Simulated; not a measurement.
# Ge2Li2Be2, HSE06: a self-consistent calculation at fixed positions

Program: an electronic-structure code (development build), plane waves with its own PAW datasets. The cell is a known structure type with other elements put in, at an estimated volume. It was generated, and needn't be a real material.

## Input

Lengths are in Å, energies in eV and positions fractional. Keys for the starting density, mixing and convergence are left out.

```yaml
crystal:
  lattice:
    - [3.643249, 0.0, 0.0]
    - [0.0, 3.643249, 0.0]
    - [0.0, 0.0, 6.043576]
  atoms:
    - { symbol: Ge, position: [0.0, 0.5, 0.7783] }
    - { symbol: Ge, position: [0.5, 0.0, 0.2217] }
    - { symbol: Li, position: [0.0, 0.5, 0.353] }
    - { symbol: Li, position: [0.5, 0.0, 0.647] }
    - { symbol: Be, position: [0.0, 0.0, 0.0] }
    - { symbol: Be, position: [0.5, 0.5, 0.0] }
kpoints:
  mp_grid: { grid: [3, 3, 2], shift: [0, 0, 0] }
magnetization:
  spin_polarized: false
scf:
  occupations: { method: fermi_dirac }
hamiltonian:
  pseudopotentials: { kind: paw }
  xc: hse06
basis:
  ecutwfc: 420
```

## Result

The hybrid ran on the mesh above. Its free energy and density were then corrected to a 5×5×3 mesh, by adding the change that a PBE run showed between the two meshes.

- Free energy: -9187.2699 eV per cell, -1531.2117 eV per atom (its zero depends on the PAW datasets)
- Valence electrons: 38
- k-points at the start of the run: 6
- Spin: not polarised

Electrons near each atom are the smooth valence density's integral over a sphere (radii in Å: Ge 1.40, Li 1.40, Be 1.31). The spheres may overlap, only waves up to 11 Å⁻¹ are summed, and the values aren't ionic charges.

| Atom | Electrons |
|---|---|
| Ge 1 | 13.22 |
| Ge 2 | 13.22 |
| Li 3 | 2.85 |
| Li 4 | 2.85 |
| Be 5 | 2.20 |
| Be 6 | 2.20 |

Long-wave Fourier components of the smooth valence density, as its integral over the cell times exp(-iG·r), in electrons:

| h k l | d, Å | Re | Im |
|---|---|---|---|
| 0 0 1 | 6.044 | 4.36 | 0.00 |
| 0 1 1 | 3.120 | 0.00 | -16.5 |
| 0 1 -1 | 3.120 | 0.00 | 16.5 |
| 1 0 1 | 3.120 | 0.00 | 16.5 |
| 1 0 -1 | 3.120 | 0.00 | -16.5 |
| 0 0 2 | 3.022 | -18.1 | 0.00 |
| 1 1 0 | 2.576 | -20.3 | 0.00 |
| 1 -1 0 | 2.576 | -20.3 | 0.00 |
| 1 1 1 | 2.370 | -0.51 | 0.00 |
| 1 1 -1 | 2.370 | -0.51 | 0.00 |
| 1 -1 1 | 2.370 | -0.51 | 0.00 |
| 1 -1 -1 | 2.370 | -0.51 | 0.00 |
| 0 1 2 | 2.326 | 0.00 | -8.79 |
| 0 1 -2 | 2.326 | 0.00 | 8.79 |

This state isn't known to be the ground state.
